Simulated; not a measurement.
# Ti4Ca2O8, PBE +U: a self-consistent calculation at fixed positions

Program: an electronic-structure code (development build), plane waves with its own PAW datasets. The cell matches entry 1008153 of the Crystallography Open Database, at 1.013 times its volume per atom.

## Input

Lengths are in Å, energies in eV and positions fractional. Keys for the starting density, mixing and convergence are left out.

```yaml
crystal:
  lattice:
    - [-4.88411202, 0.0, 1.57464535]
    - [0.0, -10.01827933, 0.0]
    - [4.88411202, 0.0, 1.57464535]
  atoms:
    - { symbol: Ti, position: [0.874, 0.935, 0.126], spin: 1.0 }
    - { symbol: Ti, position: [0.126, 0.065, 0.874], spin: -1.0 }
    - { symbol: Ti, position: [0.874, 0.565, 0.126], spin: 1.0 }
    - { symbol: Ti, position: [0.126, 0.435, 0.874], spin: -1.0 }
    - { symbol: Ca, position: [0.616, 0.75, 0.384] }
    - { symbol: Ca, position: [0.384, 0.25, 0.616] }
    - { symbol: O, position: [0.5, 0.0, 0.5] }
    - { symbol: O, position: [0.5, 0.5, 0.5] }
    - { symbol: O, position: [0.94, 0.75, 0.06] }
    - { symbol: O, position: [0.06, 0.25, 0.94] }
    - { symbol: O, position: [0.764, 0.1, 0.236] }
    - { symbol: O, position: [0.236, 0.9, 0.764] }
    - { symbol: O, position: [0.764, 0.4, 0.236] }
    - { symbol: O, position: [0.236, 0.6, 0.764] }
kpoints:
  mp_grid: { grid: [6, 2, 6], shift: [0.5, 0.5, 0.5] }
magnetization:
  spin_polarized: true
scf:
  occupations: { method: fermi_dirac }
hamiltonian:
  pseudopotentials: { kind: paw }
  xc: pbe
  hubbard:
    projectors: all-electron-ortho-atomic
    sites: [{ species: Ti, l: d, u_eff: 6.97 }]
total_charge: 1
basis:
  ecutwfc: 420
```

## Result

- Free energy: -18185.9624 eV per cell, -1298.9973 eV per atom (its zero depends on the PAW datasets)
- Energy extrapolated to zero smearing: -18185.9536 eV per cell
- Valence electrons: 115
- k-points at the start of the run: 36 (the crystal's symmetry wasn't imposed)
- Spin: collinear
- Total spin moment of the cell: about -1.0 μB

Electrons near each atom are the smooth valence density's integral over a sphere (radii in Å: Ti 1.40, Ca 1.40, O 0.95). The spheres may overlap, only waves up to 11 Å⁻¹ are summed, and the values aren't ionic charges. The spin moments are the program's own, from other spheres that don't overlap.

| Atom | Electrons | Spin moment, μB |
|---|---|---|
| Ti 1 | 11.24 | -0.01 |
| Ti 2 | 11.40 | -0.67 |
| Ti 3 | 11.40 | 0.68 |
| Ti 4 | 11.39 | -0.68 |
| Ca 5 | 8.60 | 0.00 |
| Ca 6 | 8.60 | 0.00 |
| O 7 | 5.77 | -0.01 |
| O 8 | 5.79 | 0.00 |
| O 9 | 5.76 | -0.01 |
| O 10 | 5.79 | 0.03 |
| O 11 | 5.77 | 0.00 |
| O 12 | 5.77 | 0.01 |
| O 13 | 5.79 | -0.01 |
| O 14 | 5.79 | 0.01 |

Long-wave Fourier components of the smooth valence density, as its integral over the cell times exp(-iG·r), in electrons:

| h k l | d, Å | Re | Im |
|---|---|---|---|
| 0 1 0 | 10.018 | -0.21 | -0.07 |
| 0 2 0 | 5.009 | 17.3 | -0.12 |
| 1 0 -1 | 4.884 | -1.52 | -0.11 |
| 1 1 -1 | 4.390 | -4.94 | -0.11 |
| 1 -1 -1 | 4.390 | 4.99 | -0.10 |
| 1 2 -1 | 3.497 | -5.01 | -0.02 |
| 1 -2 -1 | 3.497 | -5.16 | -0.15 |
| 0 3 0 | 3.339 | -0.09 | -0.16 |
| 0 0 1 | 2.997 | 12.6 | 0.10 |
| 1 0 0 | 2.997 | 12.6 | -0.10 |
| 0 1 1 | 2.872 | 7.82 | 0.03 |
| 0 1 -1 | 2.872 | -7.93 | -0.14 |
| 1 1 0 | 2.872 | -7.93 | -0.14 |
| 1 -1 0 | 2.872 | 7.82 | -0.03 |

This state isn't known to be the ground state.
